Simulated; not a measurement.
# Mg6I12, a composed functional: a self-consistent calculation at fixed positions

Program: an electronic-structure code (development build), plane waves with its own PAW datasets. The cell is a slab in vacuum. It was generated, and needn't be a real material.

## Input

Lengths are in Å, energies in eV and positions fractional. Keys for the starting density, mixing and convergence are left out.

```yaml
crystal:
  lattice:
    - [3.963503, 0.0, 0.0]
    - [-1.610009, 14.549814, 0.0]
    - [0.0, 0.0, 26.50142397]
  atoms:
    - { symbol: Mg, position: [0.832415, 0.624214, 0.35519599] }
    - { symbol: Mg, position: [0.626966, 0.151206, 0.41942419] }
    - { symbol: Mg, position: [0.418098, 0.682583, 0.48408712] }
    - { symbol: Mg, position: [0.230354, 0.22196, 0.54602484] }
    - { symbol: Mg, position: [0.035295, 0.745295, 0.61198549] }
    - { symbol: Mg, position: [0.860219, 0.26942, 0.67926252] }
    - { symbol: I, position: [0.617341, 0.230892, 0.32073748] }
    - { symbol: I, position: [0.446714, 0.762332, 0.38042528] }
    - { symbol: I, position: [0.220609, 0.290341, 0.4456438] }
    - { symbol: I, position: [0.037962, 0.818828, 0.50943402] }
    - { symbol: I, position: [0.847312, 0.35842, 0.57748805] }
    - { symbol: I, position: [0.60979, 0.868804, 0.64279741] }
    - { symbol: I, position: [0.254484, 0.495918, 0.32443679] }
    - { symbol: I, position: [0.0273, 0.015562, 0.38208312] }
    - { symbol: I, position: [0.844203, 0.540444, 0.45753172] }
    - { symbol: I, position: [0.640404, 0.06729, 0.52237715] }
    - { symbol: I, position: [0.452647, 0.601872, 0.58143636] }
    - { symbol: I, position: [0.253284, 0.138336, 0.64917489] }
kpoints:
  mp_grid: { grid: [5, 2, 1], shift: [0.5, 0.5, 0.0] }
magnetization:
  spin_polarized: false
scf:
  occupations: { method: fermi_dirac }
  lower_state_search: "off"
hamiltonian:
  pseudopotentials: { kind: paw }
  xc: { exchange: { slater: 0.28, b88: 0.72 }, correlation: pbesol }
efield:
  axis: 3
  dipole_correction: true
basis:
  ecutwfc: 420
```

## Result

- Free energy: -101254.8758 eV per cell, -5625.2709 eV per atom (its zero depends on the PAW datasets)
- Energy extrapolated to zero smearing: -101254.7885 eV per cell
- Valence electrons: 264
- k-points at the start of the run: 5
- Spin: not polarised

Electrons near each atom are the smooth valence density's integral over a sphere (radii in Å: Mg 1.40, I 1.40). The spheres may overlap, only waves up to 11 Å⁻¹ are summed, and the values aren't ionic charges.

| Atom | Electrons |
|---|---|
| Mg 1 | 8.81 |
| Mg 2 | 8.81 |
| Mg 3 | 8.85 |
| Mg 4 | 8.78 |
| Mg 5 | 8.80 |
| Mg 6 | 8.72 |
| I 7 | 15.00 |
| I 8 | 15.13 |
| I 9 | 15.13 |
| I 10 | 15.15 |
| I 11 | 15.12 |
| I 12 | 15.14 |
| I 13 | 15.12 |
| I 14 | 15.08 |
| I 15 | 15.13 |
| I 16 | 15.10 |
| I 17 | 15.14 |
| I 18 | 15.13 |

Long-wave Fourier components of the smooth valence density, as its integral over the cell times exp(-iG·r), in electrons:

| h k l | d, Å | Re | Im |
|---|---|---|---|
| 0 0 1 | 26.501 | -201 | -12.5 |
| 0 1 0 | 14.550 | -1.65 | -10.8 |
| 0 0 2 | 13.251 | 66.7 | 8.90 |
| 0 1 1 | 12.754 | 0.83 | 19.0 |
| 0 1 -1 | 12.754 | 0.72 | -15.8 |
| 0 1 2 | 9.797 | -2.04 | -0.83 |
| 0 1 -2 | 9.797 | -0.06 | 25.4 |
| 0 0 3 | 8.834 | 35.3 | 6.61 |
| 0 1 3 | 7.551 | 6.15 | -18.4 |
| 0 1 -3 | 7.551 | 4.68 | -0.48 |
| 0 2 0 | 7.275 | -37.0 | -28.7 |
| 0 2 1 | 7.015 | 13.5 | 7.86 |
| 0 2 -1 | 7.015 | 41.3 | 37.7 |
| 0 0 4 | 6.625 | -48.3 | -15.4 |

This state isn't known to be the ground state.
